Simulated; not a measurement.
# SnMn3N, HSE06: a self-consistent calculation at fixed positions

Program: an electronic-structure code (development build), plane waves with its own PAW datasets. The cell is strained, with displaced atoms. It was generated, and needn't be a real material.

## Input

Lengths are in Å, energies in eV and positions fractional. Keys for the starting density, mixing and convergence are left out.

```yaml
crystal:
  lattice:
    - [4.106863, 0.011977, -0.011573]
    - [0.011977, 4.09601, -0.017892]
    - [-0.011573, -0.017892, 4.095486]
  atoms:
    - { symbol: Sn, position: [0.007132, 0.01696, 0.987269] }
    - { symbol: Mn, position: [0.005329, 0.516892, 0.495342], spin: 4.5 }
    - { symbol: Mn, position: [0.476671, 0.986107, 0.485623], spin: -4.5 }
    - { symbol: Mn, position: [0.492658, 0.50483, 0.006502], spin: 4.5 }
    - { symbol: "N", position: [0.47591, 0.496145, 0.489283] }
kpoints:
  mp_grid: { grid: [3, 3, 3], shift: [0, 0, 0] }
magnetization:
  spin_polarized: true
scf:
  occupations: { method: fermi_dirac, width: 0.0982 }
hamiltonian:
  pseudopotentials: { kind: paw }
  xc: hse06
basis:
  ecutwfc: 420
```

## Result

The hybrid ran on the mesh above. Its free energy and density were then corrected to a 5×5×5 mesh, by adding the change that a PBE run showed between the two meshes.

- Free energy: -18107.0687 eV per cell, -3621.4137 eV per atom (its zero depends on the PAW datasets)
- Valence electrons: 64
- k-points at the start of the run: 14
- Spin: collinear
- Total spin moment of the cell: about 4.0 μB

Electrons near each atom are the smooth valence density's integral over a sphere (radii in Å: Sn 1.40, Mn 1.40, N 1.02). The spheres may overlap, only waves up to 11 Å⁻¹ are summed, and the values aren't ionic charges. The spin moments are the program's own, from other spheres that don't overlap.

| Atom | Electrons | Spin moment, μB |
|---|---|---|
| Sn 1 | 12.53 | -0.08 |
| Mn 2 | 14.56 | 3.46 |
| Mn 3 | 14.57 | -3.50 |
| Mn 4 | 14.53 | 3.52 |
| N 5 | 5.09 | -0.03 |

Long-wave Fourier components of the smooth valence density, as its integral over the cell times exp(-iG·r), in electrons:

| h k l | d, Å | Re | Im |
|---|---|---|---|
| 1 0 0 | 4.107 | -5.76 | -3.82 |
| 0 1 0 | 4.096 | -5.86 | 1.52 |
| 0 0 1 | 4.095 | -5.91 | -1.40 |
| 0 1 -1 | 2.909 | 0.89 | -3.08 |
| 1 1 0 | 2.909 | 1.37 | -1.40 |
| 1 0 -1 | 2.908 | 1.10 | -0.38 |
| 1 0 1 | 2.892 | 0.74 | 3.40 |
| 1 -1 0 | 2.892 | 1.07 | 0.36 |
| 0 1 1 | 2.884 | 1.24 | -1.76 |
| 1 1 -1 | 2.383 | 29.8 | -1.50 |
| 1 -1 1 | 2.365 | 29.8 | 2.87 |
| 1 1 1 | 2.360 | 29.5 | 0.48 |
| 1 -1 -1 | 2.360 | 29.8 | 0.85 |
| 2 0 0 | 2.053 | 30.3 | 2.61 |

This state isn't known to be the ground state.
